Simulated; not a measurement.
# SnPt3, r2SCAN: a self-consistent calculation at fixed positions

Program: an electronic-structure code (development build), plane waves with its own PAW datasets. The cell is a known structure type with other elements put in, at an estimated volume. It was generated, and needn't be a real material.

## Input

Lengths are in Å, energies in eV and positions fractional. Keys for the starting density, mixing and convergence are left out.

```yaml
crystal:
  lattice:
    - [4.108894, 0.0, 0.0]
    - [0.0, 4.108894, 0.0]
    - [0.0, 0.0, 4.108894]
  atoms:
    - { symbol: Sn, position: [0.0, 0.0, 0.0] }
    - { symbol: Pt, position: [0.0, 0.5, 0.5] }
    - { symbol: Pt, position: [0.5, 0.0, 0.5] }
    - { symbol: Pt, position: [0.5, 0.5, 0.0] }
kpoints:
  mp_grid: { grid: [5, 5, 5], shift: [0.0, 0.0, 0.0] }
magnetization:
  spin_polarized: false
scf:
  occupations: { method: methfessel_paxton, width: 0.0117 }
  lower_state_search: "off"
hamiltonian:
  pseudopotentials: { kind: paw }
  xc: r2scan
basis:
  ecutwfc: 500
```

## Result

- Free energy: -43650.4205 eV per cell, -10912.6051 eV per atom (its zero depends on the PAW datasets)
- Energy extrapolated to zero smearing: -43650.4204 eV per cell
- Valence electrons: 68
- k-points at the start of the run: 10
- Spin: not polarised

Electrons near each atom are the smooth valence density's integral over a sphere (radii in Å: Sn 1.40, Pt 1.40). The spheres may overlap, only waves up to 11 Å⁻¹ are summed, and the values aren't ionic charges.

| Atom | Electrons |
|---|---|
| Sn 1 | 12.21 |
| Pt 2 | 16.96 |
| Pt 3 | 16.96 |
| Pt 4 | 16.96 |

Long-wave Fourier components of the smooth valence density, as its integral over the cell times exp(-iG·r), in electrons:

| h k l | d, Å | Re | Im |
|---|---|---|---|
| 0 0 1 | 4.109 | -3.54 | 0.00 |
| 0 1 0 | 4.109 | -3.54 | 0.00 |
| 1 0 0 | 4.109 | -3.54 | 0.00 |
| 0 1 1 | 2.905 | -2.69 | 0.00 |
| 0 1 -1 | 2.905 | -2.69 | 0.00 |
| 1 0 1 | 2.905 | -2.69 | 0.00 |
| 1 0 -1 | 2.905 | -2.69 | 0.00 |
| 1 1 0 | 2.905 | -2.69 | 0.00 |
| 1 -1 0 | 2.905 | -2.69 | 0.00 |
| 1 1 1 | 2.372 | 31.4 | 0.00 |
| 1 1 -1 | 2.372 | 31.4 | 0.00 |
| 1 -1 1 | 2.372 | 31.4 | 0.00 |
| 1 -1 -1 | 2.372 | 31.4 | 0.00 |
| 0 0 2 | 2.054 | 25.5 | 0.00 |

This state isn't known to be the ground state.
